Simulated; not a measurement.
# Cl4Be2, B3LYP: a self-consistent calculation at fixed positions

Program: an electronic-structure code (development build), plane waves with its own PAW datasets. The cell is a known structure type with other elements put in, then strained and with its atoms displaced. It was generated, and needn't be a real material.

## Input

Lengths are in Å, energies in eV and positions fractional. Keys for the starting density, mixing and convergence are left out.

```yaml
crystal:
  lattice:
    - [-0.034389, -0.027229, 5.551898]
    - [5.511985, 0.016353, -0.03455]
    - [2.788464, 4.880809, -2.818781]
  atoms:
    - { symbol: Cl, position: [0.101212, 0.094614, 0.249381] }
    - { symbol: Cl, position: [0.891847, 0.901606, 0.787614] }
    - { symbol: Cl, position: [0.400681, 0.334341, 0.760761] }
    - { symbol: Cl, position: [0.629742, 0.663681, 0.235332] }
    - { symbol: Be, position: [0.269051, 0.983065, 0.024066] }
    - { symbol: Be, position: [0.722367, 0.003049, 0.000612] }
kpoints:
  mp_grid: { grid: [2, 2, 2], shift: [0, 0, 0] }
magnetization:
  spin_polarized: false
scf:
  occupations: { method: fermi_dirac }
hamiltonian:
  pseudopotentials: { kind: paw }
  xc: b3lyp
basis:
  ecutwfc: 420
```

## Result

The hybrid ran on the mesh above. Its free energy and density were then corrected to a 4×4×4 mesh, by adding the change that a BLYP run showed between the two meshes.

- Free energy: -4535.1075 eV per cell, -755.8512 eV per atom (its zero depends on the PAW datasets)
- Valence electrons: 32
- k-points at the start of the run: 8
- Spin: not polarised

Electrons near each atom are the smooth valence density's integral over a sphere (radii in Å: Cl 1.28, Be 1.31). The spheres may overlap, only waves up to 11 Å⁻¹ are summed, and the values aren't ionic charges.

| Atom | Electrons |
|---|---|
| Cl 1 | 6.22 |
| Cl 2 | 6.25 |
| Cl 3 | 6.26 |
| Cl 4 | 6.28 |
| Be 5 | 1.78 |
| Be 6 | 2.24 |

Long-wave Fourier components of the smooth valence density, as its integral over the cell times exp(-iG·r), in electrons:

| h k l | d, Å | Re | Im |
|---|---|---|---|
| 0 0 1 | 4.859 | 4.31 | -0.28 |
| 1 0 -1 | 4.841 | -0.30 | 1.94 |
| 0 1 1 | 4.807 | 5.78 | 0.60 |
| 1 0 0 | 4.799 | 0.23 | 0.97 |
| 0 1 0 | 4.782 | 5.41 | 0.14 |
| 1 -1 -1 | 3.936 | -0.85 | 0.52 |
| 1 1 0 | 3.887 | 1.01 | 0.29 |
| 1 -1 -2 | 3.076 | -14.0 | -0.74 |
| 1 -1 0 | 3.041 | 13.7 | -0.58 |
| 1 1 -1 | 3.039 | 13.8 | 0.38 |
| 1 1 1 | 3.031 | -13.6 | 1.15 |
| 1 0 -2 | 2.810 | 0.14 | -1.40 |
| 0 1 2 | 2.800 | -1.06 | 1.39 |
| 1 0 1 | 2.785 | 0.34 | 0.04 |

This state isn't known to be the ground state.
